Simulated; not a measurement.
# F10Pb2, a composed functional: a self-consistent calculation at fixed positions

Program: an electronic-structure code (development build), plane waves with its own PAW datasets. The cell is a known structure type with other elements put in, then strained and with its atoms displaced. It was generated, and needn't be a real material.

## Input

Lengths are in Å, energies in eV and positions fractional. Keys for the starting density, mixing and convergence are left out.

```yaml
crystal:
  lattice:
    - [2.88717, 5.003214, 0.032502]
    - [-3.03183, 5.086733, -0.03414]
    - [0.074067, -0.001051, 6.32575]
  atoms:
    - { symbol: F, position: [0.347918, 0.323119, 0.983155] }
    - { symbol: F, position: [0.670751, 0.659889, 0.485947] }
    - { symbol: F, position: [0.330034, 0.32845, 0.511708] }
    - { symbol: F, position: [0.662308, 0.661983, 0.013291] }
    - { symbol: F, position: [0.157913, 0.166153, 0.255945] }
    - { symbol: F, position: [0.822739, 0.336801, 0.752184] }
    - { symbol: F, position: [0.659889, 0.175933, 0.24218] }
    - { symbol: F, position: [0.831336, 0.828838, 0.74123] }
    - { symbol: F, position: [0.163246, 0.663226, 0.251324] }
    - { symbol: F, position: [0.331793, 0.83676, 0.735843] }
    - { symbol: Pb, position: [0.329921, 0.335636, 0.246737] }
    - { symbol: Pb, position: [0.658003, 0.670914, 0.747425] }
kpoints:
  mp_grid: { grid: [4, 4, 3], shift: [0.5, 0.5, 0.0] }
magnetization:
  spin_polarized: false
scf:
  occupations: { method: fermi_dirac, width: 0.0489 }
  lower_state_search: "off"
hamiltonian:
  pseudopotentials: { kind: paw }
  xc: { exchange: rpw86, correlation: none }
basis:
  ecutwfc: 420
```

## Result

- Free energy: -31733.8367 eV per cell, -2644.4864 eV per atom (its zero depends on the PAW datasets)
- Energy extrapolated to zero smearing: -31733.7999 eV per cell
- Valence electrons: 98
- k-points at the start of the run: 24
- Spin: not polarised

Electrons near each atom are the smooth valence density's integral over a sphere (radii in Å: F 0.96, Pb 1.40). The spheres may overlap, only waves up to 11 Å⁻¹ are summed, and the values aren't ionic charges.

| Atom | Electrons |
|---|---|
| F 1 | 6.90 |
| F 2 | 6.92 |
| F 3 | 6.89 |
| F 4 | 6.88 |
| F 5 | 6.87 |
| F 6 | 6.86 |
| F 7 | 6.94 |
| F 8 | 6.93 |
| F 9 | 6.90 |
| F 10 | 6.96 |
| Pb 11 | 16.09 |
| Pb 12 | 16.27 |

Long-wave Fourier components of the smooth valence density, as its integral over the cell times exp(-iG·r), in electrons:

| h k l | d, Å | Re | Im |
|---|---|---|---|
| 0 0 1 | 6.324 | -0.82 | 0.02 |
| 0 1 0 | 5.168 | -17.1 | -0.50 |
| 1 1 0 | 5.043 | -16.0 | -0.62 |
| 1 0 0 | 5.041 | -17.5 | 0.17 |
| 0 1 -1 | 4.041 | 24.8 | -1.90 |
| 1 0 1 | 3.980 | -25.6 | -0.52 |
| 0 1 1 | 3.963 | -25.0 | -0.65 |
| 1 1 1 | 3.943 | 25.2 | 0.95 |
| 1 1 -1 | 3.943 | -23.6 | 0.92 |
| 1 0 -1 | 3.905 | 23.3 | 1.87 |
| 0 0 2 | 3.162 | -26.9 | -1.65 |
| 1 2 0 | 2.960 | 25.1 | -0.39 |
| 1 -1 0 | 2.958 | 25.1 | -1.43 |
| 2 1 0 | 2.888 | 24.6 | 0.87 |

This state isn't known to be the ground state.
